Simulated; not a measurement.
# Ga4Sc2Sn, r2SCAN: a self-consistent calculation at fixed positions

Program: an electronic-structure code (development build), plane waves with its own PAW datasets. The cell is a crystal's, with a point defect. It was generated, and needn't be a real material.

## Input

Lengths are in Å, energies in eV and positions fractional. Keys for the starting density, mixing and convergence are left out.

```yaml
crystal:
  lattice:
    - [0.02777, 4.309513, 0.068482]
    - [6.986792, -2.10966, 0.115632]
    - [-0.095532, -0.070889, -4.640731]
  atoms:
    - { symbol: Ga, position: [0.209543, 0.428685, 0.523244] }
    - { symbol: Ga, position: [0.810292, 0.618772, 0.48044] }
    - { symbol: Sc, position: [0.353279, 0.729285, 0.013283] }
    - { symbol: Sc, position: [0.687576, 0.291506, 0.987306] }
    - { symbol: Ga, position: [0.471921, 0.989496, 0.570757] }
    - { symbol: Ga, position: [0.982846, 0.974601, 0.030655] }
    - { symbol: Sn, position: [0.954155, 0.959232, 0.490741] }
kpoints:
  mp_grid: { grid: [4, 3, 4], shift: [0.0, 0.5, 0.5] }
magnetization:
  spin_polarized: false
scf:
  occupations: { method: fermi_dirac, width: 0.0127 }
  lower_state_search: "off"
hamiltonian:
  pseudopotentials: { kind: paw }
  xc: r2scan
basis:
  ecutwfc: 500
```

## Result

- Free energy: -25476.4824 eV per cell, -3639.4975 eV per atom (its zero depends on the PAW datasets)
- Energy extrapolated to zero smearing: -25476.4812 eV per cell
- Valence electrons: 88
- k-points at the start of the run: 24
- Spin: not polarised

Electrons near each atom are the smooth valence density's integral over a sphere (radii in Å: Ga 1.40, Sc 1.40, Sn 1.40). The spheres may overlap, only waves up to 11 Å⁻¹ are summed, and the values aren't ionic charges.

| Atom | Electrons |
|---|---|
| Ga 1 | 11.99 |
| Ga 2 | 12.24 |
| Sc 3 | 9.45 |
| Sc 4 | 9.28 |
| Ga 5 | 12.78 |
| Ga 6 | 12.67 |
| Sn 7 | 13.20 |

Long-wave Fourier components of the smooth valence density, as its integral over the cell times exp(-iG·r), in electrons:

| h k l | d, Å | Re | Im |
|---|---|---|---|
| 0 1 0 | 6.996 | 12.4 | 9.03 |
| 0 0 1 | 4.636 | -15.0 | 2.24 |
| 1 0 0 | 4.131 | 8.77 | 2.73 |
| 1 -1 0 | 4.103 | 4.26 | -0.10 |
| 0 1 -1 | 3.941 | 2.05 | -5.23 |
| 0 1 1 | 3.792 | 7.89 | -2.28 |
| 0 2 0 | 3.498 | 21.2 | 8.47 |
| 1 1 0 | 3.183 | 4.83 | 5.38 |
| 1 0 -1 | 3.150 | -5.28 | 7.41 |
| 1 -2 0 | 3.146 | 4.24 | -7.59 |
| 1 -1 -1 | 3.099 | -4.32 | 6.91 |
| 1 -1 1 | 3.047 | -6.78 | -5.98 |
| 1 0 1 | 3.022 | -0.06 | -4.95 |
| 0 2 -1 | 2.850 | -21.3 | -1.26 |

This state isn't known to be the ground state.
